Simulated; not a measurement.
# S4Nb2Sn2, PBE with spin-orbit coupling: a self-consistent calculation at fixed positions

Program: an electronic-structure code (development build), plane waves with its own PAW datasets. The cell matches entry 1524323 of the Crystallography Open Database, at 1.021 times its volume per atom.

## Input

Lengths are in Å, energies in eV and positions fractional. Keys for the starting density, mixing and convergence are left out.

```yaml
crystal:
  lattice:
    - [3.34679251, 0.0, 0.0]
    - [-1.67339626, 2.89840891, 0.0]
    - [0.0, 0.0, 17.48910529]
  atoms:
    - { symbol: S, position: [0.0, 0.0, 0.16] }
    - { symbol: S, position: [0.0, 0.0, 0.66] }
    - { symbol: S, position: [0.0, 0.0, 0.34] }
    - { symbol: S, position: [0.0, 0.0, 0.84] }
    - { symbol: Nb, position: [0.3333, 0.6667, 0.25], spin: 1, spin_axis: [0.0, 0.0, 1.0] }
    - { symbol: Nb, position: [0.6666, 0.3333, 0.75], spin: 1, spin_axis: [0.0, 0.0, 1.0] }
    - { symbol: Sn, position: [0.0, 0.0, 0.0] }
    - { symbol: Sn, position: [0.0, 0.0, 0.5] }
kpoints:
  mp_grid: { grid: [6, 6, 1], shift: [0.0, 0.0, 0.5] }
magnetization:
  noncollinear: true
  spin_orbit: true
scf:
  occupations: { method: fermi_dirac }
hamiltonian:
  pseudopotentials: { kind: paw_fr }
  xc: pbe
basis:
  ecutwfc: 420
```

## Result

- Free energy: -24774.8435 eV per cell, -3096.8554 eV per atom (its zero depends on the PAW datasets)
- Energy extrapolated to zero smearing: -24774.7906 eV per cell
- Valence electrons: 78
- k-points at the start of the run: 21
- Spin: spinor wavefunctions, with every site's spin moment under 0.01 μB

Electrons near each atom are the smooth valence density's integral over a sphere (radii in Å: S 1.32, Nb 1.40, Sn 1.40). The spheres may overlap, only waves up to 11 Å⁻¹ are summed, and the values aren't ionic charges.

| Atom | Electrons |
|---|---|
| S 1 | 5.48 |
| S 2 | 5.48 |
| S 3 | 5.48 |
| S 4 | 5.48 |
| Nb 5 | 11.46 |
| Nb 6 | 11.46 |
| Sn 7 | 12.08 |
| Sn 8 | 12.08 |

Long-wave Fourier components of the smooth valence density, as its integral over the cell times exp(-iG·r), in electrons:

| h k l | d, Å | Re | Im |
|---|---|---|---|
| 0 0 2 | 8.745 | -7.26 | 0.00 |
| 0 0 4 | 4.372 | 29.0 | 0.00 |
| 0 0 6 | 2.915 | 12.7 | 0.00 |
| 0 1 0 | 2.898 | 19.0 | 0.00 |
| 1 0 0 | 2.898 | 19.0 | 0.00 |
| 1 -1 0 | 2.898 | 19.0 | 0.00 |
| 0 1 1 | 2.859 | 11.1 | 0.00 |
| 0 1 -1 | 2.859 | -11.1 | 0.00 |
| 1 -1 1 | 2.859 | 11.1 | 0.00 |
| 1 -1 -1 | 2.859 | -11.1 | 0.00 |
| 1 0 1 | 2.859 | -11.1 | 0.00 |
| 1 0 -1 | 2.859 | 11.1 | 0.00 |
| 0 1 2 | 2.751 | 17.3 | 0.00 |
| 0 1 -2 | 2.751 | 17.3 | 0.00 |

This state isn't known to be the ground state.
